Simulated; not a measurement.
# Ag2Pd4, a composed functional: a self-consistent calculation at fixed positions

Program: an electronic-structure code (development build), plane waves with its own PAW datasets. The cell is a known structure type with other elements put in, at an estimated volume. It was generated, and needn't be a real material.

## Input

Lengths are in Å, energies in eV and positions fractional. Keys for the starting density, mixing and convergence are left out.

```yaml
crystal:
  lattice:
    - [0.0, 3.73059879, 3.73059879]
    - [3.73059879, 0.0, 3.73059879]
    - [3.73059879, 3.73059879, 0.0]
  atoms:
    - { symbol: Ag, position: [0.0, 0.0, 0.0] }
    - { symbol: Ag, position: [0.25, 0.25, 0.25] }
    - { symbol: Pd, position: [0.625, 0.625, 0.625], spin: 1.0 }
    - { symbol: Pd, position: [0.125, 0.625, 0.625], spin: -1.0 }
    - { symbol: Pd, position: [0.625, 0.625, 0.125], spin: 1.0 }
    - { symbol: Pd, position: [0.625, 0.125, 0.625], spin: -1.0 }
kpoints:
  mp_grid: { grid: [4, 4, 4], shift: [0, 0, 0] }
magnetization:
  spin_polarized: true
scf:
  occupations: { method: fermi_dirac, width: 0.0112 }
hamiltonian:
  pseudopotentials: { kind: paw }
  xc:
    exchange: pbe
    correlation: pbe
    exx: { coeff: 0.145, omega: 0.141 }
basis:
  ecutwfc: 420
```

## Result

- Free energy: -43081.1876 eV per cell, -7180.1979 eV per atom (its zero depends on the PAW datasets)
- Energy extrapolated to zero smearing: -43081.1873 eV per cell
- Valence electrons: 110
- k-points at the start of the run: 18
- Spin: collinear
- Total spin moment of the cell: about -0.7 μB

Electrons near each atom are the smooth valence density's integral over a sphere (radii in Å: Ag 1.40, Pd 1.40). The spheres may overlap, only waves up to 11 Å⁻¹ are summed, and the values aren't ionic charges. The spin moments are the program's own, from other spheres that don't overlap.

| Atom | Electrons | Spin moment, μB |
|---|---|---|
| Ag 1 | 17.89 | -0.02 |
| Ag 2 | 17.89 | -0.02 |
| Pd 3 | 17.37 | -0.14 |
| Pd 4 | 17.37 | -0.15 |
| Pd 5 | 17.37 | -0.14 |
| Pd 6 | 17.37 | -0.15 |

Long-wave Fourier components of the smooth valence density, as its integral over the cell times exp(-iG·r), in electrons:

| h k l | d, Å | Re | Im |
|---|---|---|---|
| 0 0 1 | 4.308 | -5.01 | 5.01 |
| 0 1 0 | 4.308 | -5.01 | 5.01 |
| 1 0 0 | 4.308 | -5.01 | 5.01 |
| 1 1 1 | 4.308 | -5.01 | -5.01 |
| 0 1 -1 | 2.638 | 22.7 | 0.00 |
| 1 0 -1 | 2.638 | 22.7 | 0.00 |
| 1 1 2 | 2.638 | 22.8 | 0.00 |
| 1 2 1 | 2.638 | 22.7 | 0.00 |
| 1 -1 0 | 2.638 | 22.8 | 0.00 |
| 2 1 1 | 2.638 | 22.7 | 0.00 |
| 0 1 2 | 2.250 | 22.1 | 22.1 |
| 0 2 1 | 2.250 | 22.1 | 22.1 |
| 1 0 2 | 2.250 | 22.1 | 22.1 |
| 1 1 -1 | 2.250 | 22.1 | -22.1 |

This state isn't known to be the ground state.
